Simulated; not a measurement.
# V2Cu2Li2O8, PBE: a self-consistent calculation at fixed positions

Program: an electronic-structure code (development build), plane waves with its own PAW datasets. The cell is disordered. It was generated, and needn't be a real material.

## Input

Lengths are in Å, energies in eV and positions fractional. Keys for the starting density, mixing and convergence are left out.

```yaml
crystal:
  lattice:
    - [4.47499, 0.134985, 0.545601]
    - [0.285679, 6.265336, 0.185991]
    - [0.191025, 0.343268, 5.470063]
  atoms:
    - { symbol: V, position: [0.77023, 0.614867, 0.554998] }
    - { symbol: V, position: [0.395961, 0.271602, 0.067863] }
    - { symbol: Cu, position: [0.850008, 0.540597, 0.043202] }
    - { symbol: Cu, position: [0.029221, 0.234661, 0.724286] }
    - { symbol: Li, position: [0.685935, 0.058945, 0.424313] }
    - { symbol: Li, position: [0.69766, 0.922566, 0.872275] }
    - { symbol: O, position: [0.267678, 0.48185, 0.45351] }
    - { symbol: O, position: [0.563931, 0.799748, 0.240121] }
    - { symbol: O, position: [0.207442, 0.921983, 0.286775] }
    - { symbol: O, position: [0.315482, 0.743761, 0.026055] }
    - { symbol: O, position: [0.988997, 0.05652, 0.082889] }
    - { symbol: O, position: [0.491876, 0.317146, 0.640052] }
    - { symbol: O, position: [0.139248, 0.730539, 0.767005] }
    - { symbol: O, position: [0.967368, 0.322677, 0.346105] }
kpoints:
  mp_grid: { grid: [4, 3, 4], shift: [0.5, 0.5, 0.5] }
magnetization:
  spin_polarized: false
scf:
  occupations: { method: fermi_dirac }
  lower_state_search: "off"
hamiltonian:
  pseudopotentials: { kind: paw }
  xc: pbe
basis:
  ecutwfc: 420
```

## Result

- Free energy: -24001.3265 eV per cell, -1714.3805 eV per atom (its zero depends on the PAW datasets)
- Energy extrapolated to zero smearing: -24001.0964 eV per cell
- Valence electrons: 118
- k-points at the start of the run: 24
- Spin: not polarised

Electrons near each atom are the smooth valence density's integral over a sphere (radii in Å: V 1.40, Cu 1.40, Li 1.40, O 0.95). The spheres may overlap, only waves up to 11 Å⁻¹ are summed, and the values aren't ionic charges.

| Atom | Electrons |
|---|---|
| V 1 | 11.70 |
| V 2 | 11.66 |
| Cu 3 | 18.42 |
| Cu 4 | 18.45 |
| Li 5 | 3.02 |
| Li 6 | 3.12 |
| O 7 | 5.40 |
| O 8 | 5.50 |
| O 9 | 5.38 |
| O 10 | 5.36 |
| O 11 | 5.47 |
| O 12 | 5.48 |
| O 13 | 5.42 |
| O 14 | 5.50 |

Long-wave Fourier components of the smooth valence density, as its integral over the cell times exp(-iG·r), in electrons:

| h k l | d, Å | Re | Im |
|---|---|---|---|
| 0 1 0 | 6.234 | -20.2 | -10.3 |
| 0 0 1 | 5.398 | 11.1 | 1.50 |
| 1 0 0 | 4.445 | 20.1 | 2.90 |
| 0 1 1 | 4.258 | 11.8 | -0.30 |
| 0 1 -1 | 3.923 | -11.1 | 5.60 |
| 1 1 0 | 3.736 | -13.4 | -22.4 |
| 1 0 1 | 3.717 | 2.22 | 12.4 |
| 1 -1 0 | 3.513 | 4.82 | -4.26 |
| 1 1 1 | 3.361 | -2.06 | 1.25 |
| 1 0 -1 | 3.202 | 1.23 | -12.2 |
| 0 2 0 | 3.117 | -14.1 | -6.00 |
| 1 -1 1 | 3.047 | -11.5 | -8.86 |
| 1 -1 -1 | 2.851 | 2.70 | -16.9 |
| 1 1 -1 | 2.846 | -3.85 | -4.52 |

This state isn't known to be the ground state.
